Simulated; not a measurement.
# Na4I4, r2SCAN: a self-consistent calculation at fixed positions

Program: an electronic-structure code (development build), plane waves with its own PAW datasets. The cell is a known structure type with other elements put in, at an estimated volume, with no exact symmetry. It was generated, and needn't be a real material.

## Input

Lengths are in Å, energies in eV and positions fractional. Keys for the starting density, mixing and convergence are left out.

```yaml
crystal:
  lattice:
    - [4.54552888, 0.00400471, 0.00043289]
    - [0.0068266, 7.75287781, 7.824e-05]
    - [-0.00163399, -2.65755067, 7.40853395]
  atoms:
    - { symbol: Na, position: [0.037208, 0.765599, 0.250235] }
    - { symbol: Na, position: [0.526676, 0.78097, 0.754327] }
    - { symbol: Na, position: [0.013676, 0.235377, 0.748413] }
    - { symbol: Na, position: [0.525567, 0.24572, 0.255518] }
    - { symbol: I, position: [0.535847, 0.492295, 0.989053] }
    - { symbol: I, position: [0.028468, 0.493765, 0.490132] }
    - { symbol: I, position: [0.01705, 0.999908, 0.02123] }
    - { symbol: I, position: [0.535336, 0.011806, 0.513421] }
kpoints:
  mp_grid: { grid: [4, 3, 3], shift: [0.0, 0.5, 0.5] }
magnetization:
  spin_polarized: false
scf:
  occupations: { method: methfessel_paxton, width: 0.0229 }
  lower_state_search: "off"
hamiltonian:
  pseudopotentials: { kind: paw }
  xc: r2scan
basis:
  ecutwfc: 500
```

## Result

- Free energy: -36078.2375 eV per cell, -4509.7797 eV per atom (its zero depends on the PAW datasets)
- Energy extrapolated to zero smearing: -36078.2375 eV per cell
- Valence electrons: 104
- k-points at the start of the run: 19
- Spin: not polarised

Electrons near each atom are the smooth valence density's integral over a sphere (radii in Å: Na 1.40, I 1.40). The spheres may overlap, only waves up to 11 Å⁻¹ are summed, and the values aren't ionic charges.

| Atom | Electrons |
|---|---|
| Na 1 | 8.20 |
| Na 2 | 8.19 |
| Na 3 | 8.21 |
| Na 4 | 8.21 |
| I 5 | 15.16 |
| I 6 | 15.16 |
| I 7 | 15.18 |
| I 8 | 15.18 |

Long-wave Fourier components of the smooth valence density, as its integral over the cell times exp(-iG·r), in electrons:

| h k l | d, Å | Re | Im |
|---|---|---|---|
| 0 0 1 | 7.409 | -0.24 | -0.66 |
| 0 1 0 | 7.298 | 3.28 | -2.66 |
| 0 1 -1 | 6.388 | -0.20 | 1.08 |
| 1 0 0 | 4.545 | 0.35 | 2.20 |
| 0 1 1 | 4.495 | 0.18 | 1.87 |
| 1 0 1 | 3.875 | -1.82 | -3.10 |
| 1 0 -1 | 3.874 | 1.85 | 4.94 |
| 0 1 -2 | 3.873 | -3.31 | 6.61 |
| 1 1 0 | 3.861 | 1.20 | 1.84 |
| 1 -1 0 | 3.855 | -1.35 | -0.10 |
| 0 2 -1 | 3.825 | 0.46 | 2.14 |
| 1 1 -1 | 3.706 | 19.1 | -2.06 |
| 0 0 2 | 3.704 | 18.3 | -1.28 |
| 1 -1 1 | 3.701 | 18.4 | -6.14 |

This state isn't known to be the ground state.
